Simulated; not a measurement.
# BYbRh3, a composed functional: a self-consistent calculation at fixed positions

Program: an electronic-structure code (development build), plane waves with its own PAW datasets. The cell is strained, with displaced atoms. It was generated, and needn't be a real material.

## Input

Lengths are in Å, energies in eV and positions fractional. Keys for the starting density, mixing and convergence are left out.

```yaml
crystal:
  lattice:
    - [4.076337, -0.045039, -0.024657]
    - [-0.045039, 4.177265, 0.028304]
    - [-0.024657, 0.028304, 4.207168]
  atoms:
    - { symbol: B, position: [0.49798, 0.504928, 0.498175] }
    - { symbol: Yb, position: [0.998599, 0.0003, 0.998271] }
    - { symbol: Rh, position: [0.008502, 0.502855, 0.502185] }
    - { symbol: Rh, position: [0.498622, 0.992506, 0.505532] }
    - { symbol: Rh, position: [0.515953, 0.488819, 0.001639] }
kpoints:
  mp_grid: { grid: [5, 4, 4], shift: [0.0, 0.5, 0.5] }
magnetization:
  spin_polarized: false
scf:
  occupations: { method: cold, width: 0.0361 }
  lower_state_search: "off"
hamiltonian:
  pseudopotentials: { kind: paw }
  xc: { exchange: { rpw86: 0.12, rpbe: 0.88 }, correlation: lyp }
basis:
  ecutwfc: 420
```

## Result

- Free energy: -33198.3484 eV per cell, -6639.6697 eV per atom (its zero depends on the PAW datasets)
- Energy extrapolated to zero smearing: -33198.3478 eV per cell
- Valence electrons: 78
- k-points at the start of the run: 40
- Spin: not polarised

Electrons near each atom are the smooth valence density's integral over a sphere (radii in Å: B 1.15, Yb 1.40, Rh 1.40). The spheres may overlap, only waves up to 11 Å⁻¹ are summed, and the values aren't ionic charges.

| Atom | Electrons |
|---|---|
| B 1 | 3.55 |
| Yb 2 | 22.21 |
| Rh 3 | 16.57 |
| Rh 4 | 16.51 |
| Rh 5 | 16.48 |

Long-wave Fourier components of the smooth valence density, as the integral over the cell of the density times exp(-iG·r), in electrons:

| h k l | d, Å | Re | Im |
|---|---|---|---|
| 0 0 1 | 4.207 | 4.03 | 0.70 |
| 0 1 0 | 4.176 | 4.05 | -0.04 |
| 1 0 0 | 4.075 | 4.09 | 0.64 |
| 0 1 1 | 2.984 | 7.05 | -1.00 |
| 1 -1 0 | 2.949 | 6.87 | -0.76 |
| 1 0 -1 | 2.944 | 7.04 | 1.81 |
| 0 1 -1 | 2.944 | 7.06 | -2.04 |
| 1 0 1 | 2.910 | 7.04 | 1.95 |
| 1 1 0 | 2.886 | 6.97 | -0.06 |
| 1 -1 -1 | 2.435 | 39.3 | -1.66 |
| 1 -1 1 | 2.395 | 38.5 | -2.35 |
| 1 1 1 | 2.381 | 38.4 | -0.63 |
| 1 1 -1 | 2.378 | 38.4 | 0.09 |
| 0 0 2 | 2.103 | 34.6 | -0.56 |

This state isn't known to be the ground state.
